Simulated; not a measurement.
# Bi2Te2S, Hartree-Fock: a self-consistent calculation at fixed positions

Program: an electronic-structure code (development build), plane waves with its own PAW datasets. The cell matches entry 1011150 of the Crystallography Open Database, at 1.035 times its volume per atom.

## Input

Lengths are in Å, energies in eV and positions fractional. Keys for the starting density, mixing and convergence are left out.

```yaml
crystal:
  lattice:
    - [0.914185, -4.269743, 0.0]
    - [0.914185, -2.037003, -3.752514]
    - [9.513933, 4.269743, 0.0]
  atoms:
    - { symbol: Bi, position: [0.784, 0.608, 0.176] }
    - { symbol: Bi, position: [0.216, 0.392, 0.824] }
    - { symbol: Te, position: [0.576, 0.212, 0.364] }
    - { symbol: Te, position: [0.424, 0.788, 0.636] }
    - { symbol: S, position: [0.0, 0.0, 0.0] }
kpoints:
  mp_grid: { grid: [3, 3, 1], shift: [0, 0, 0] }
magnetization:
  spin_polarized: false
scf:
  occupations: { method: fermi_dirac }
hamiltonian:
  pseudopotentials: { kind: paw }
  xc: hf
basis:
  ecutwfc: 420
```

## Result

The hybrid ran on the mesh above. Its free energy and density were then corrected to a 5×5×2 mesh, by adding the change that a PBE run showed between the two meshes.

- Free energy: -39244.5150 eV per cell, -7848.9030 eV per atom (its zero depends on the PAW datasets)
- Valence electrons: 68
- k-points at the start of the run: 4
- Spin: not polarised

Electrons near each atom are the smooth valence density's integral over a sphere (radii in Å: Bi 1.40, Te 1.40, S 1.32). The spheres may overlap, only waves up to 11 Å⁻¹ are summed, and the values aren't ionic charges.

| Atom | Electrons |
|---|---|
| Bi 1 | 12.41 |
| Bi 2 | 12.41 |
| Te 3 | 14.01 |
| Te 4 | 14.01 |
| S 5 | 5.30 |

Long-wave Fourier components of the smooth valence density, as its integral over the cell times exp(-iG·r), in electrons:

| h k l | d, Å | Re | Im |
|---|---|---|---|
| 0 0 1 | 10.119 | -1.81 | 0.00 |
| 0 0 2 | 5.059 | -12.6 | 0.00 |
| 0 1 0 | 3.752 | -5.88 | 0.00 |
| 1 0 -1 | 3.752 | -5.89 | 0.00 |
| 1 1 0 | 3.752 | -5.88 | 0.00 |
| 0 1 1 | 3.669 | -11.9 | 0.00 |
| 1 0 0 | 3.669 | -11.9 | 0.00 |
| 1 1 -1 | 3.669 | -11.9 | 0.00 |
| 1 1 1 | 3.385 | -0.65 | 0.00 |
| 0 1 -1 | 3.385 | -0.65 | 0.00 |
| 1 0 -2 | 3.385 | -0.64 | 0.00 |
| 0 0 3 | 3.373 | 3.44 | 0.00 |
| 0 1 2 | 3.210 | 37.5 | 0.00 |
| 1 0 1 | 3.210 | 37.5 | 0.00 |

This state isn't known to be the ground state.
